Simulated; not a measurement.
# AlZr3, r2SCAN: a self-consistent calculation at fixed positions

Program: an electronic-structure code (development build), plane waves with its own PAW datasets. The cell matches entry 1527791 of the Crystallography Open Database, at 0.990 times its volume per atom.

## Input

Lengths are in Å, energies in eV and positions fractional. Keys for the starting density, mixing and convergence are left out.

```yaml
crystal:
  lattice:
    - [4.37647402, 0.0, 0.0]
    - [0.0, 4.37647402, 0.0]
    - [0.0, 0.0, 4.37647402]
  atoms:
    - { symbol: Al, position: [0.0, 0.0, 0.0] }
    - { symbol: Zr, position: [0.0, 0.5, 0.5] }
    - { symbol: Zr, position: [0.5, 0.0, 0.5] }
    - { symbol: Zr, position: [0.5, 0.5, 0.0] }
kpoints:
  mp_grid: { grid: [4, 4, 4], shift: [0.5, 0.5, 0.5] }
magnetization:
  spin_polarized: false
scf:
  occupations: { method: fermi_dirac }
  lower_state_search: "off"
hamiltonian:
  pseudopotentials: { kind: paw }
  xc: r2scan
basis:
  ecutwfc: 500
```

## Result

- Free energy: -13126.8242 eV per cell, -3281.7060 eV per atom (its zero depends on the PAW datasets)
- Energy extrapolated to zero smearing: -13126.7782 eV per cell
- Valence electrons: 39
- k-points at the start of the run: 4
- Spin: not polarised

Electrons near each atom are the smooth valence density's integral over a sphere (radii in Å: Al 1.40, Zr 1.40). The spheres may overlap, only waves up to 11 Å⁻¹ are summed, and the values aren't ionic charges.

| Atom | Electrons |
|---|---|
| Al 1 | 2.14 |
| Zr 2 | 10.11 |
| Zr 3 | 10.11 |
| Zr 4 | 10.11 |

Long-wave Fourier components of the smooth valence density, as its integral over the cell times exp(-iG·r), in electrons:

| h k l | d, Å | Re | Im |
|---|---|---|---|
| 0 0 1 | 4.377 | -6.94 | 0.00 |
| 0 1 0 | 4.377 | -6.94 | 0.00 |
| 1 0 0 | 4.377 | -6.94 | 0.00 |
| 0 1 1 | 3.095 | -5.46 | 0.00 |
| 0 1 -1 | 3.095 | -5.46 | 0.00 |
| 1 0 1 | 3.095 | -5.46 | 0.00 |
| 1 0 -1 | 3.095 | -5.46 | 0.00 |
| 1 1 0 | 3.095 | -5.46 | 0.00 |
| 1 -1 0 | 3.095 | -5.46 | 0.00 |
| 1 1 1 | 2.527 | 14.1 | 0.00 |
| 1 1 -1 | 2.527 | 14.1 | 0.00 |
| 1 -1 1 | 2.527 | 14.1 | 0.00 |
| 1 -1 -1 | 2.527 | 14.1 | 0.00 |
| 0 0 2 | 2.188 | 11.1 | 0.00 |

This state isn't known to be the ground state.
